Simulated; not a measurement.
# Zr4C8, PBE: a self-consistent calculation at fixed positions

Program: an electronic-structure code (development build), plane waves with its own PAW datasets. The cell is a known structure type with other elements put in, then strained and with its atoms displaced. It was generated, and needn't be a real material.

## Input

Lengths are in Å, energies in eV and positions fractional. Keys for the starting density, mixing and convergence are left out.

```yaml
crystal:
  lattice:
    - [5.485771, 0.017375, 0.00653]
    - [0.009394, 2.990697, 0.025402]
    - [0.008791, 0.063249, 7.367324]
  atoms:
    - { symbol: Zr, position: [0.253353, 0.250846, 0.173457] }
    - { symbol: Zr, position: [0.231197, 0.736003, 0.654913] }
    - { symbol: Zr, position: [0.790984, 0.225543, 0.361084] }
    - { symbol: Zr, position: [0.727482, 0.774056, 0.850635] }
    - { symbol: C, position: [0.891443, 0.243202, 0.656578] }
    - { symbol: C, position: [0.581724, 0.721075, 0.165316] }
    - { symbol: C, position: [0.414548, 0.213813, 0.84927] }
    - { symbol: C, position: [0.071721, 0.736018, 0.371865] }
    - { symbol: C, position: [0.91686, 0.175614, 0.035858] }
    - { symbol: C, position: [0.605506, 0.811551, 0.524233] }
    - { symbol: C, position: [0.417012, 0.252682, 0.44046] }
    - { symbol: C, position: [0.066791, 0.756081, 0.981842] }
kpoints:
  mp_grid: { grid: [4, 6, 3], shift: [0.5, 0.0, 0.0] }
magnetization:
  spin_polarized: false
scf:
  occupations: { method: fermi_dirac }
  lower_state_search: "off"
hamiltonian:
  pseudopotentials: { kind: paw }
  xc: pbe
total_charge: -2
basis:
  ecutwfc: 420
```

## Result

- Free energy: -18700.0123 eV per cell, -1558.3344 eV per atom (its zero depends on the PAW datasets)
- Energy extrapolated to zero smearing: -18699.9163 eV per cell
- Valence electrons: 82
- k-points at the start of the run: 36
- Spin: not polarised

Electrons near each atom are the smooth valence density's integral over a sphere (radii in Å: Zr 1.40, C 1.06). The spheres may overlap, only waves up to 11 Å⁻¹ are summed, and the values aren't ionic charges.

| Atom | Electrons |
|---|---|
| Zr 1 | 10.97 |
| Zr 2 | 10.72 |
| Zr 3 | 11.28 |
| Zr 4 | 11.05 |
| C 5 | 3.85 |
| C 6 | 3.70 |
| C 7 | 3.81 |
| C 8 | 3.99 |
| C 9 | 4.14 |
| C 10 | 3.95 |
| C 11 | 3.91 |
| C 12 | 4.09 |

Long-wave Fourier components of the smooth valence density, as its integral over the cell times exp(-iG·r), in electrons:

| h k l | d, Å | Re | Im |
|---|---|---|---|
| 0 0 1 | 7.367 | -1.99 | -1.17 |
| 1 0 0 | 5.486 | 2.25 | 1.00 |
| 1 0 1 | 4.405 | -0.15 | -1.21 |
| 1 0 -1 | 4.395 | 2.69 | 1.15 |
| 0 0 2 | 3.683 | -4.12 | 2.45 |
| 1 0 2 | 3.061 | -14.4 | 2.06 |
| 1 0 -2 | 3.055 | 17.1 | 3.59 |
| 0 1 0 | 2.990 | 3.26 | 0.01 |
| 0 1 1 | 2.787 | -12.1 | 1.46 |
| 0 1 -1 | 2.754 | 13.2 | 0.33 |
| 2 0 0 | 2.743 | -12.5 | 0.68 |
| 1 1 0 | 2.632 | -0.20 | 2.20 |
| 1 -1 0 | 2.619 | 0.51 | 3.08 |
| 2 0 1 | 2.572 | 1.09 | -2.06 |

This state isn't known to be the ground state.
